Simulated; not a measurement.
# CrF5ClMg, a composed functional: a self-consistent calculation at fixed positions

Program: an electronic-structure code (development build), plane waves with its own PAW datasets. The cell is a crystal's, with a point defect. It was generated, and needn't be a real material.

## Input

Lengths are in Å, energies in eV and positions fractional. Keys for the starting density, mixing and convergence are left out.

```yaml
crystal:
  lattice:
    - [5.510306, -0.011336, -0.094708]
    - [-2.764971, 4.362592, 0.014151]
    - [-0.074954, -2.937605, 4.718249]
  atoms:
    - { symbol: Cr, position: [0.01235, 0.973198, 0.017393] }
    - { symbol: F, position: [0.223258, 0.894454, 0.737787] }
    - { symbol: Cl, position: [0.887232, 0.103778, 0.748977] }
    - { symbol: F, position: [0.627361, 0.516774, 0.789112] }
    - { symbol: F, position: [0.784826, 0.085408, 0.221059] }
    - { symbol: F, position: [0.118586, 0.91148, 0.239895] }
    - { symbol: F, position: [0.347585, 0.523655, 0.21845] }
    - { symbol: Mg, position: [0.514317, 0.016126, 0.51187] }
kpoints:
  mp_grid: { grid: [3, 3, 2], shift: [0, 0, 0] }
magnetization:
  spin_polarized: false
scf:
  occupations: { method: fermi_dirac }
hamiltonian:
  pseudopotentials: { kind: paw }
  xc: { exchange: pbesol, correlation: pbesol, exx: { coeff: 0.086 } }
basis:
  ecutwfc: 420
```

## Result

The hybrid ran on the mesh above. Its free energy and density were then corrected to a 4×5×4 mesh, by adding the change that a PBEsol run showed between the two meshes.

- Free energy: -10336.6127 eV per cell, -1292.0766 eV per atom (its zero depends on the PAW datasets)
- Valence electrons: 66
- k-points at the start of the run: 10
- Spin: not polarised

Electrons near each atom are the smooth valence density's integral over a sphere (radii in Å: Cr 1.40, F 0.96, Cl 1.28, Mg 1.40). The spheres may overlap, only waves up to 11 Å⁻¹ are summed, and the values aren't ionic charges.

| Atom | Electrons |
|---|---|
| Cr 1 | 15.37 |
| F 2 | 6.70 |
| Cl 3 | 6.41 |
| F 4 | 6.71 |
| F 5 | 6.71 |
| F 6 | 6.83 |
| F 7 | 6.71 |
| Mg 8 | 9.54 |

Long-wave Fourier components of the smooth valence density, as its integral over the cell times exp(-iG·r), in electrons:

| h k l | d, Å | Re | Im |
|---|---|---|---|
| 0 0 1 | 4.694 | 6.92 | -1.52 |
| 1 -1 0 | 4.457 | 8.11 | -1.56 |
| 1 0 0 | 4.364 | 5.71 | -1.69 |
| 0 1 -1 | 4.179 | 1.15 | 4.31 |
| 1 0 -1 | 3.945 | 21.3 | 3.39 |
| 1 -1 1 | 3.851 | 29.1 | -2.80 |
| 0 1 0 | 3.680 | 24.0 | 3.56 |
| 1 -1 -1 | 2.839 | 7.52 | 0.44 |
| 0 1 -2 | 2.758 | 9.22 | 4.23 |
| 1 0 1 | 2.757 | 10.8 | -3.87 |
| 2 -1 0 | 2.754 | 3.07 | -3.42 |
| 1 -2 1 | 2.574 | 2.71 | -6.90 |
| 1 1 -1 | 2.564 | 3.60 | 3.68 |
| 1 0 -2 | 2.449 | 2.31 | 4.63 |

This state isn't known to be the ground state.
